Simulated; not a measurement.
# K2P2Mn2Al2Si2Na2, PBE: a self-consistent calculation at fixed positions

Program: an electronic-structure code (development build), plane waves with its own PAW datasets. The cell is a stack of two films. It was generated, and needn't be a real material.

## Input

Lengths are in Å, energies in eV and positions fractional. Keys for the starting density, mixing and convergence are left out.

```yaml
crystal:
  lattice:
    - [7.696522, -0.098228, 0.219746]
    - [0.054826, -4.359883, 0.140567]
    - [0.274276, -0.31434, 9.154331]
  atoms:
    - { symbol: K, position: [0.509759, 0.408663, 0.116239] }
    - { symbol: K, position: [0.22716, 0.918342, 0.346053] }
    - { symbol: P, position: [0.052451, 0.391701, 0.105648] }
    - { symbol: P, position: [0.691426, 0.893674, 0.349678] }
    - { symbol: Mn, position: [0.85579, 0.920293, 0.121474] }
    - { symbol: Mn, position: [0.849765, 0.409693, 0.350378] }
    - { symbol: Al, position: [0.493226, 0.761828, 0.631448] }
    - { symbol: Al, position: [0.504542, 0.24198, 0.837243] }
    - { symbol: Si, position: [0.724508, 0.748103, 0.846815] }
    - { symbol: Si, position: [0.270576, 0.250238, 0.616173] }
    - { symbol: Na, position: [0.118646, 0.758311, 0.827345] }
    - { symbol: Na, position: [0.88544, 0.260974, 0.631651] }
kpoints:
  mp_grid: { grid: [3, 4, 2], shift: [0.5, 0.5, 0.5] }
magnetization:
  spin_polarized: false
scf:
  occupations: { method: fermi_dirac }
  lower_state_search: "off"
hamiltonian:
  pseudopotentials: { kind: paw }
  xc: pbe
basis:
  ecutwfc: 420
```

## Result

- Free energy: -17698.8634 eV per cell, -1474.9053 eV per atom (its zero depends on the PAW datasets)
- Energy extrapolated to zero smearing: -17698.6113 eV per cell
- Valence electrons: 90
- k-points at the start of the run: 12
- Spin: not polarised

Electrons near each atom are the smooth valence density's integral over a sphere (radii in Å: K 1.40, P 1.39, Mn 1.40, Al 1.40, Si 1.40, Na 1.40). The spheres may overlap, only waves up to 11 Å⁻¹ are summed, and the values aren't ionic charges.

| Atom | Electrons |
|---|---|
| K 1 | 7.91 |
| K 2 | 7.87 |
| P 3 | 4.22 |
| P 4 | 4.43 |
| Mn 5 | 14.13 |
| Mn 6 | 14.17 |
| Al 7 | 1.82 |
| Al 8 | 1.90 |
| Si 9 | 3.03 |
| Si 10 | 3.03 |
| Na 11 | 8.27 |
| Na 12 | 8.31 |

Long-wave Fourier components of the smooth valence density, as its integral over the cell times exp(-iG·r), in electrons:

| h k l | d, Å | Re | Im |
|---|---|---|---|
| 0 0 1 | 9.128 | 1.48 | -17.1 |
| 1 0 0 | 7.685 | 19.6 | 17.5 |
| 1 0 1 | 6.052 | 11.2 | -2.94 |
| 1 0 -1 | 5.720 | -15.1 | 3.59 |
| 0 0 2 | 4.564 | -11.4 | -2.58 |
| 0 1 0 | 4.352 | 0.62 | -1.15 |
| 0 1 1 | 4.032 | 2.07 | 10.5 |
| 1 0 2 | 4.027 | 3.17 | 1.68 |
| 2 0 0 | 3.842 | -6.18 | 16.4 |
| 0 1 -1 | 3.832 | 5.91 | 11.2 |
| 1 0 -2 | 3.829 | -12.8 | -1.56 |
| 1 1 0 | 3.824 | 11.1 | -2.27 |
| 1 -1 0 | 3.751 | -4.43 | -4.51 |
| 1 1 1 | 3.640 | -0.38 | 26.5 |

This state isn't known to be the ground state.
